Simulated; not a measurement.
# Tl4Bi2Ge2Se8, r2SCAN: a self-consistent calculation at fixed positions

Program: an electronic-structure code (development build), plane waves with its own PAW datasets. The cell is a slab in vacuum. It was generated, and needn't be a real material.

## Input

Lengths are in Å, energies in eV and positions fractional. Keys for the starting density, mixing and convergence are left out.

```yaml
crystal:
  lattice:
    - [11.583059, 0.0, 0.0]
    - [-0.120138, 6.668193, 0.0]
    - [0.0, 0.0, 22.35738338]
  atoms:
    - { symbol: Tl, position: [0.675825, 0.362298, 0.44443077] }
    - { symbol: Tl, position: [0.196205, 0.057045, 0.58014471] }
    - { symbol: Tl, position: [0.200765, 0.336028, 0.44465361] }
    - { symbol: Tl, position: [0.736487, 0.119986, 0.57648825] }
    - { symbol: Bi, position: [0.453737, 0.93101, 0.3801876] }
    - { symbol: Bi, position: [0.96687, 0.740807, 0.51438229] }
    - { symbol: Ge, position: [0.93257, 0.929227, 0.39624405] }
    - { symbol: Ge, position: [0.441999, 0.69423, 0.51375935] }
    - { symbol: Se, position: [0.941712, 0.122555, 0.49421875] }
    - { symbol: Se, position: [0.467236, 0.894041, 0.6198124] }
    - { symbol: Se, position: [0.62316, 0.807797, 0.45257373] }
    - { symbol: Se, position: [0.145352, 0.501756, 0.58631861] }
    - { symbol: Se, position: [0.960547, 0.568936, 0.39493687] }
    - { symbol: Se, position: [0.460358, 0.323398, 0.53168544] }
    - { symbol: Se, position: [0.281689, 0.796856, 0.45510442] }
    - { symbol: Se, position: [0.800003, 0.498845, 0.59538023] }
kpoints:
  mp_grid: { grid: [2, 3, 1], shift: [0.0, 0.0, 0.0] }
magnetization:
  spin_polarized: false
scf:
  occupations: { method: gaussian, width: 0.1839 }
  lower_state_search: "off"
hamiltonian:
  pseudopotentials: { kind: paw }
  xc: r2scan
efield:
  axis: 3
  dipole_correction: true
basis:
  ecutwfc: 500
```

## Result

- Free energy: -123085.6413 eV per cell, -7692.8526 eV per atom (its zero depends on the PAW datasets)
- Energy extrapolated to zero smearing: -123085.5354 eV per cell
- Valence electrons: 238
- k-points at the start of the run: 4
- Spin: not polarised

Electrons near each atom are the smooth valence density's integral over a sphere (radii in Å: Tl 1.40, Bi 1.40, Ge 1.40, Se 1.40). The spheres may overlap, only waves up to 11 Å⁻¹ are summed, and the values aren't ionic charges.

| Atom | Electrons |
|---|---|
| Tl 1 | 11.17 |
| Tl 2 | 11.13 |
| Tl 3 | 11.13 |
| Tl 4 | 11.21 |
| Bi 5 | 12.74 |
| Bi 6 | 12.70 |
| Ge 7 | 12.67 |
| Ge 8 | 12.74 |
| Se 9 | 15.03 |
| Se 10 | 14.69 |
| Se 11 | 14.96 |
| Se 12 | 14.75 |
| Se 13 | 14.94 |
| Se 14 | 14.83 |
| Se 15 | 15.00 |
| Se 16 | 14.83 |

Long-wave Fourier components of the smooth valence density, as its integral over the cell times exp(-iG·r), in electrons:

| h k l | d, Å | Re | Im |
|---|---|---|---|
| 0 0 1 | 22.357 | -210 | -0.73 |
| 1 0 0 | 11.581 | 0.62 | 0.04 |
| 0 0 2 | 11.179 | 137 | 0.91 |
| 1 0 1 | 10.283 | 1.85 | -6.97 |
| 1 0 -1 | 10.283 | -3.95 | 7.93 |
| 1 0 2 | 8.043 | -3.63 | 8.40 |
| 1 0 -2 | 8.043 | 5.81 | -12.3 |
| 0 0 3 | 7.452 | -52.3 | -0.99 |
| 0 1 0 | 6.668 | 5.39 | 25.6 |
| 0 1 1 | 6.390 | 8.94 | -26.9 |
| 0 1 -1 | 6.390 | -14.3 | -14.0 |
| 1 0 3 | 6.267 | 6.34 | -2.74 |
| 1 0 -3 | 6.267 | -3.28 | 10.6 |
| 1 -1 0 | 5.824 | -26.9 | 7.78 |

This state isn't known to be the ground state.
